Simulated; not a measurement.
# S6Pb2TeMg, r2SCAN: a self-consistent calculation at fixed positions

Program: an electronic-structure code (development build), plane waves with its own PAW datasets. The cell is a known structure type with other elements put in, at an estimated volume. It was generated, and needn't be a real material.

## Input

Lengths are in Å, energies in eV and positions fractional. Keys for the starting density, mixing and convergence are left out.

```yaml
crystal:
  lattice:
    - [0.0, 4.582656, 4.582656]
    - [4.582656, 0.0, 4.582656]
    - [4.582656, 4.582656, 0.0]
  atoms:
    - { symbol: S, position: [0.7392, 0.2608, 0.2608] }
    - { symbol: S, position: [0.2608, 0.7392, 0.2608] }
    - { symbol: S, position: [0.2608, 0.7392, 0.7392] }
    - { symbol: S, position: [0.7392, 0.2608, 0.7392] }
    - { symbol: S, position: [0.2608, 0.2608, 0.7392] }
    - { symbol: S, position: [0.7392, 0.7392, 0.2608] }
    - { symbol: Pb, position: [0.25, 0.25, 0.25] }
    - { symbol: Pb, position: [0.75, 0.75, 0.75] }
    - { symbol: Te, position: [0.5, 0.5, 0.5] }
    - { symbol: Mg, position: [0.0, 0.0, 0.0] }
kpoints:
  mp_grid: { grid: [4, 4, 4], shift: [0.0, 0.0, 0.0] }
magnetization:
  spin_polarized: false
scf:
  occupations: { method: tetrahedron }
  lower_state_search: "off"
hamiltonian:
  pseudopotentials: { kind: paw }
  xc: r2scan
basis:
  ecutwfc: 500
```

## Result

- Free energy: -38195.9690 eV per cell, -3819.5969 eV per atom (its zero depends on the PAW datasets)
- Valence electrons: 90
- k-points at the start of the run: 8
- Spin: not polarised

Electrons near each atom are the smooth valence density's integral over a sphere (radii in Å: S 1.32, Pb 1.40, Te 1.40, Mg 1.40). The spheres may overlap, only waves up to 11 Å⁻¹ are summed, and the values aren't ionic charges.

| Atom | Electrons |
|---|---|
| S 1 | 5.67 |
| S 2 | 5.67 |
| S 3 | 5.67 |
| S 4 | 5.67 |
| S 5 | 5.67 |
| S 6 | 5.67 |
| Pb 7 | 11.71 |
| Pb 8 | 11.71 |
| Te 9 | 15.30 |
| Mg 10 | 9.40 |

Long-wave Fourier components of the smooth valence density, as its integral over the cell times exp(-iG·r), in electrons:

| h k l | d, Å | Re | Im |
|---|---|---|---|
| 0 0 1 | 5.292 | -6.23 | 0.00 |
| 0 1 0 | 5.292 | -6.23 | 0.00 |
| 1 0 0 | 5.292 | -6.23 | 0.00 |
| 1 1 1 | 5.292 | -6.23 | 0.00 |
| 0 1 1 | 4.583 | 8.55 | 0.00 |
| 1 0 1 | 4.583 | 8.55 | 0.00 |
| 1 1 0 | 4.583 | 8.55 | 0.00 |
| 0 1 -1 | 3.240 | 26.9 | 0.00 |
| 1 0 -1 | 3.240 | 26.9 | 0.00 |
| 1 1 2 | 3.240 | 26.9 | 0.00 |
| 1 2 1 | 3.240 | 26.9 | 0.00 |
| 1 -1 0 | 3.240 | 26.9 | 0.00 |
| 2 1 1 | 3.240 | 26.9 | 0.00 |
| 0 1 2 | 2.763 | -1.51 | 0.00 |

This state isn't known to be the ground state.
